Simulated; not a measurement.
# C4SiONH13, r2SCAN: a self-consistent calculation at fixed positions

Program: an electronic-structure code (development build), plane waves with its own PAW datasets. The system is an isolated atom, molecule or cluster in a periodic box.

## Input

Lengths are in Å, energies in eV and positions fractional. Keys for the starting density, mixing and convergence are left out.

```yaml
crystal:
  lattice:
    - [16.913374, 0.0, 0.0]
    - [0.0, 16.620662, 0.0]
    - [0.0, 0.0, 15.496727]
  atoms:
    - { symbol: C, position: [0.439756512, 0.530578949, 0.525498166] }
    - { symbol: Si, position: [0.514002709, 0.526607284, 0.462174459] }
    - { symbol: C, position: [0.566328058, 0.410831008, 0.470660261] }
    - { symbol: O, position: [0.440024632, 0.464799731, 0.585887959] }
    - { symbol: "N", position: [0.395449662, 0.400588383, 0.556288023] }
    - { symbol: C, position: [0.445333875, 0.60977526, 0.582758235] }
    - { symbol: C, position: [0.615951723, 0.419966271, 0.554096343] }
    - { symbol: H, position: [0.38343262, 0.531673472, 0.501509635] }
    - { symbol: H, position: [0.489174801, 0.523114928, 0.369601591] }
    - { symbol: H, position: [0.571865032, 0.580952044, 0.466392973] }
    - { symbol: H, position: [0.606886104, 0.404692762, 0.412645284] }
    - { symbol: H, position: [0.52415796, 0.370699522, 0.470818208] }
    - { symbol: H, position: [0.33864413, 0.40712596, 0.575030682] }
    - { symbol: H, position: [0.422907971, 0.344608104, 0.586350514] }
    - { symbol: H, position: [0.495564777, 0.604587788, 0.61501589] }
    - { symbol: H, position: [0.440295458, 0.655391896, 0.544325296] }
    - { symbol: H, position: [0.393379963, 0.612307935, 0.630398409] }
    - { symbol: H, position: [0.646224343, 0.360715775, 0.556707461] }
    - { symbol: H, position: [0.66135587, 0.465541303, 0.543462253] }
    - { symbol: H, position: [0.580073394, 0.431556824, 0.599598212] }
kpoints:
  mp_grid: { grid: [1, 1, 1], shift: [0.0, 0.0, 0.0] }
magnetization:
  spin_polarized: false
scf:
  occupations: { method: fixed }
  lower_state_search: "off"
hamiltonian:
  pseudopotentials: { kind: paw }
  xc: r2scan
basis:
  ecutwfc: 500
```

## Result

- Free energy: -2801.9943 eV per cell, -140.0997 eV per atom (its zero depends on the PAW datasets)
- Valence electrons: 44
- k-points at the start of the run: 1
- Spin: not polarised

Electrons near each atom are the smooth valence density's integral over a sphere (radii in Å: C 1.06, Si 1.40, O 0.95, N 1.02, H 0.66). The spheres may overlap, only waves up to 11 Å⁻¹ are summed, and the values aren't ionic charges.

| Atom | Electrons |
|---|---|
| C 1 | 4.94 |
| Si 2 | 4.77 |
| C 3 | 4.47 |
| O 4 | 5.99 |
| N 5 | 5.46 |
| C 6 | 4.76 |
| C 7 | 4.75 |
| H 8 | 0.98 |
| H 9 | 0.74 |
| H 10 | 0.83 |
| H 11 | 0.83 |
| H 12 | 1.04 |
| H 13 | 0.99 |
| H 14 | 0.77 |
| H 15 | 1.02 |
| H 16 | 1.05 |
| H 17 | 0.81 |
| H 18 | 0.86 |
| H 19 | 0.88 |
| H 20 | 1.08 |

Long-wave Fourier components of the smooth valence density, as its integral over the cell times exp(-iG·r), in electrons:

| h k l | d, Å | Re | Im |
|---|---|---|---|
| 1 0 0 | 16.913 | -37.6 | -3.06 |
| 0 1 0 | 16.621 | -37.5 | -5.45 |
| 0 0 1 | 15.497 | -39.4 | 9.06 |
| 1 1 0 | 11.855 | 34.3 | 6.22 |
| 1 -1 0 | 11.855 | 30.0 | -1.06 |
| 1 0 1 | 11.426 | 36.8 | -4.95 |
| 1 0 -1 | 11.426 | 30.3 | 9.78 |
| 0 1 1 | 11.334 | 34.2 | -2.12 |
| 0 1 -1 | 11.334 | 33.0 | 12.7 |
| 1 1 1 | 9.416 | -33.4 | 0.48 |
| 1 1 -1 | 9.416 | -27.8 | -11.8 |
| 1 -1 1 | 9.416 | -29.3 | 7.43 |
| 1 -1 -1 | 9.416 | -24.3 | -4.35 |
| 2 0 0 | 8.457 | 22.0 | 6.09 |

This state isn't known to be the ground state.
